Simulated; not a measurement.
# Te4In4Br4, PBE: a self-consistent calculation at fixed positions

Program: an electronic-structure code (development build), plane waves with its own PAW datasets. The cell is a slab in vacuum. It was generated, and needn't be a real material.

## Input

Lengths are in Å, energies in eV and positions fractional. Keys for the starting density, mixing and convergence are left out.

```yaml
crystal:
  lattice:
    - [7.417251, 0.0, 0.0]
    - [3.77845, 10.683668, 0.0]
    - [0.0, 0.0, 22.97264682]
  atoms:
    - { symbol: Te, position: [0.953056, 0.540145, 0.57390441] }
    - { symbol: Te, position: [0.922462, 0.083556, 0.6006367] }
    - { symbol: Te, position: [0.258129, 0.956179, 0.42736954] }
    - { symbol: Te, position: [0.295706, 0.4261, 0.39986984] }
    - { symbol: In, position: [0.930643, 0.455246, 0.45133171] }
    - { symbol: In, position: [0.666125, 0.835368, 0.3993633] }
    - { symbol: In, position: [0.31089, 0.004942, 0.54350968] }
    - { symbol: In, position: [0.581685, 0.6375, 0.59378869] }
    - { symbol: Br, position: [0.84158, 0.264963, 0.45210878] }
    - { symbol: Br, position: [0.852812, 0.836784, 0.49066551] }
    - { symbol: Br, position: [0.423981, 0.22627, 0.53934483] }
    - { symbol: Br, position: [0.375038, 0.657664, 0.50402682] }
kpoints:
  mp_grid: { grid: [3, 2, 1], shift: [0.0, 0.0, 0.0] }
magnetization:
  spin_polarized: false
scf:
  occupations: { method: fermi_dirac }
hamiltonian:
  pseudopotentials: { kind: paw }
  xc: pbe
basis:
  ecutwfc: 420
efield:
  axis: 3
  dipole_correction: true
```

## Result

- Free energy: -61442.5890 eV per cell, -5120.2158 eV per atom (its zero depends on the PAW datasets)
- Energy extrapolated to zero smearing: -61442.3277 eV per cell
- Valence electrons: 144
- k-points at the start of the run: 4
- Spin: not polarised

Electrons near each atom are the smooth valence density's integral over a sphere (radii in Å: Te 1.40, In 1.40, Br 1.40). The spheres may overlap, only waves up to 11 Å⁻¹ are summed, and the values aren't ionic charges.

| Atom | Electrons |
|---|---|
| Te 1 | 14.04 |
| Te 2 | 13.86 |
| Te 3 | 14.01 |
| Te 4 | 13.90 |
| In 5 | 11.34 |
| In 6 | 11.33 |
| In 7 | 11.24 |
| In 8 | 11.39 |
| Br 9 | 6.05 |
| Br 10 | 6.04 |
| Br 11 | 5.93 |
| Br 12 | 6.01 |

Long-wave Fourier components of the smooth valence density, as the integral over the cell of the density times exp(-iG·r), in electrons:

| h k l | d, Å | Re | Im |
|---|---|---|---|
| 0 0 1 | 22.973 | -127 | -1.28 |
| 0 0 2 | 11.486 | 81.5 | 1.89 |
| 0 1 0 | 10.684 | -1.54 | 7.41 |
| 0 1 1 | 9.687 | 1.82 | -4.78 |
| 0 1 -1 | 9.687 | 0.57 | -8.05 |
| 0 1 2 | 7.823 | -0.75 | 1.79 |
| 0 1 -2 | 7.823 | 0.26 | 5.88 |
| 0 0 3 | 7.657 | -26.0 | -1.58 |
| 1 1 0 | 7.021 | -17.0 | -24.4 |
| 1 0 0 | 6.993 | 9.40 | -4.80 |
| 1 1 1 | 6.715 | 23.1 | 32.0 |
| 1 1 -1 | 6.715 | 8.05 | 13.3 |
| 1 0 1 | 6.690 | -19.3 | 12.5 |
| 1 0 -1 | 6.690 | 1.90 | -2.17 |

This state isn't known to be the ground state.
